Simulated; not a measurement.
# F6CdSn, r2SCAN: a self-consistent calculation at fixed positions

Program: an electronic-structure code (development build), plane waves with its own PAW datasets. The cell is strained, with displaced atoms. It was generated, and needn't be a real material.

## Input

Lengths are in Å, energies in eV and positions fractional. Keys for the starting density, mixing and convergence are left out.

```yaml
crystal:
  lattice:
    - [5.327044, -0.027183, 0.043246]
    - [-2.687063, 4.690451, 0.016436]
    - [0.054537, -3.07843, 4.765445]
  atoms:
    - { symbol: F, position: [0.473978, 0.268366, 0.278392] }
    - { symbol: F, position: [0.017788, 0.427697, 0.215073] }
    - { symbol: F, position: [0.83674, 0.885596, 0.292326] }
    - { symbol: F, position: [0.592642, 0.779523, 0.754776] }
    - { symbol: F, position: [0.952328, 0.502513, 0.724589] }
    - { symbol: F, position: [0.208161, 0.153607, 0.701627] }
    - { symbol: Cd, position: [0.457797, 0.88148, 0.426959] }
    - { symbol: Sn, position: [0.948916, 0.003907, 0.986603] }
kpoints:
  mp_grid: { grid: [4, 5, 4], shift: [0.0, 0.0, 0.5] }
magnetization:
  spin_polarized: false
scf:
  occupations: { method: fermi_dirac, width: 0.0372 }
  lower_state_search: "off"
hamiltonian:
  pseudopotentials: { kind: paw }
  xc: r2scan
basis:
  ecutwfc: 500
```

## Result

- Free energy: -19164.6880 eV per cell, -2395.5860 eV per atom (its zero depends on the PAW datasets)
- Energy extrapolated to zero smearing: -19164.6880 eV per cell
- Valence electrons: 76
- k-points at the start of the run: 40
- Spin: not polarised

Electrons near each atom are the smooth valence density's integral over a sphere (radii in Å: F 0.96, Cd 1.40, Sn 1.40). The spheres may overlap, only waves up to 11 Å⁻¹ are summed, and the values aren't ionic charges.

| Atom | Electrons |
|---|---|
| F 1 | 6.61 |
| F 2 | 6.81 |
| F 3 | 6.71 |
| F 4 | 6.84 |
| F 5 | 6.62 |
| F 6 | 6.64 |
| Cd 7 | 18.42 |
| Sn 8 | 12.75 |

Long-wave Fourier components of the smooth valence density, as the integral over the cell of the density times exp(-iG·r), in electrons:

| h k l | d, Å | Re | Im |
|---|---|---|---|
| 0 0 1 | 4.790 | -8.59 | -6.27 |
| 0 1 -1 | 4.425 | -1.53 | -4.42 |
| 1 0 0 | 4.417 | -0.21 | 1.83 |
| 1 -1 0 | 4.415 | 0.07 | 11.6 |
| 0 1 0 | 3.949 | 17.7 | 6.41 |
| 1 -1 1 | 3.914 | 17.7 | 5.79 |
| 1 0 -1 | 3.840 | 20.2 | 0.21 |
| 1 0 1 | 2.864 | 20.2 | 11.2 |
| 1 -1 -1 | 2.834 | 14.1 | -6.29 |
| 0 1 -2 | 2.826 | 26.9 | -5.22 |
| 1 -2 1 | 2.703 | 4.47 | -5.40 |
| 1 1 -1 | 2.679 | 1.53 | 12.5 |
| 2 -1 0 | 2.663 | 3.99 | 3.81 |
| 0 1 1 | 2.467 | -4.09 | -9.58 |

This state isn't known to be the ground state.
